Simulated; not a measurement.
# ScMn4Al8, a composed functional: a self-consistent calculation at fixed positions

Program: an electronic-structure code (development build), plane waves with its own PAW datasets. The cell is strained, with displaced atoms. It was generated, and needn't be a real material.

## Input

Lengths are in Å, energies in eV and positions fractional. Keys for the starting density, mixing and convergence are left out.

```yaml
crystal:
  lattice:
    - [-0.045188, 0.054183, 4.93182]
    - [4.222095, -4.160746, 2.379811]
    - [4.2924, 4.185863, -2.458116]
  atoms:
    - { symbol: Sc, position: [0.957685, 0.035423, 0.997834] }
    - { symbol: Mn, position: [0.494511, 0.010224, 0.512812] }
    - { symbol: Mn, position: [0.49673, 0.508892, 0.992324] }
    - { symbol: Mn, position: [0.001325, 0.006988, 0.498509] }
    - { symbol: Mn, position: [0.967187, 0.532223, 0.006225] }
    - { symbol: Al, position: [0.451256, 0.795897, 0.778954] }
    - { symbol: Al, position: [0.287708, 0.221478, 0.783133] }
    - { symbol: Al, position: [0.485776, 0.214081, 0.216099] }
    - { symbol: Al, position: [0.70837, 0.79439, 0.209206] }
    - { symbol: Al, position: [0.016425, 0.334536, 0.345656] }
    - { symbol: Al, position: [0.351533, 0.662256, 0.365588] }
    - { symbol: Al, position: [0.954611, 0.675475, 0.625221] }
    - { symbol: Al, position: [0.686877, 0.332263, 0.656892] }
kpoints:
  mp_grid: { grid: [4, 3, 3], shift: [0.0, 0.0, 0.0] }
magnetization:
  spin_polarized: false
scf:
  occupations: { method: cold, width: 0.0781 }
  lower_state_search: "off"
hamiltonian:
  pseudopotentials: { kind: paw }
  xc: { exchange: rpbe, correlation: lda }
basis:
  ecutwfc: 420
```

## Result

- Free energy: -22310.8258 eV per cell, -1716.2174 eV per atom (its zero depends on the PAW datasets)
- Energy extrapolated to zero smearing: -22310.8253 eV per cell
- Valence electrons: 95
- k-points at the start of the run: 19
- Spin: not polarised

Electrons near each atom are the smooth valence density's integral over a sphere (radii in Å: Sc 1.40, Mn 1.40, Al 1.40). The spheres may overlap, only waves up to 11 Å⁻¹ are summed, and the values aren't ionic charges.

| Atom | Electrons |
|---|---|
| Sc 1 | 9.63 |
| Mn 2 | 15.23 |
| Mn 3 | 15.03 |
| Mn 4 | 15.25 |
| Mn 5 | 15.00 |
| Al 6 | 2.79 |
| Al 7 | 2.69 |
| Al 8 | 2.63 |
| Al 9 | 2.72 |
| Al 10 | 2.53 |
| Al 11 | 2.42 |
| Al 12 | 2.48 |
| Al 13 | 2.53 |

Long-wave Fourier components of the smooth valence density, as its integral over the cell times exp(-iG·r), in electrons:

| h k l | d, Å | Re | Im |
|---|---|---|---|
| 0 0 1 | 5.998 | 6.02 | 1.20 |
| 0 1 0 | 5.960 | 7.34 | -0.09 |
| 1 0 -1 | 4.301 | 5.20 | 6.85 |
| 1 0 0 | 4.294 | 5.52 | 3.79 |
| 0 1 1 | 4.257 | -39.4 | 3.39 |
| 1 1 0 | 4.233 | 5.88 | -0.77 |
| 1 1 -1 | 4.211 | 5.78 | -0.36 |
| 0 1 -1 | 4.200 | -39.6 | 1.50 |
| 1 -1 -1 | 3.043 | 6.19 | 0.50 |
| 1 -1 0 | 3.030 | 6.27 | -1.07 |
| 1 0 -2 | 3.022 | 5.50 | 3.21 |
| 1 0 1 | 3.015 | 5.61 | 2.24 |
| 1 1 1 | 3.004 | 6.21 | 0.51 |
| 0 0 2 | 2.999 | 45.6 | -1.24 |

This state isn't known to be the ground state.
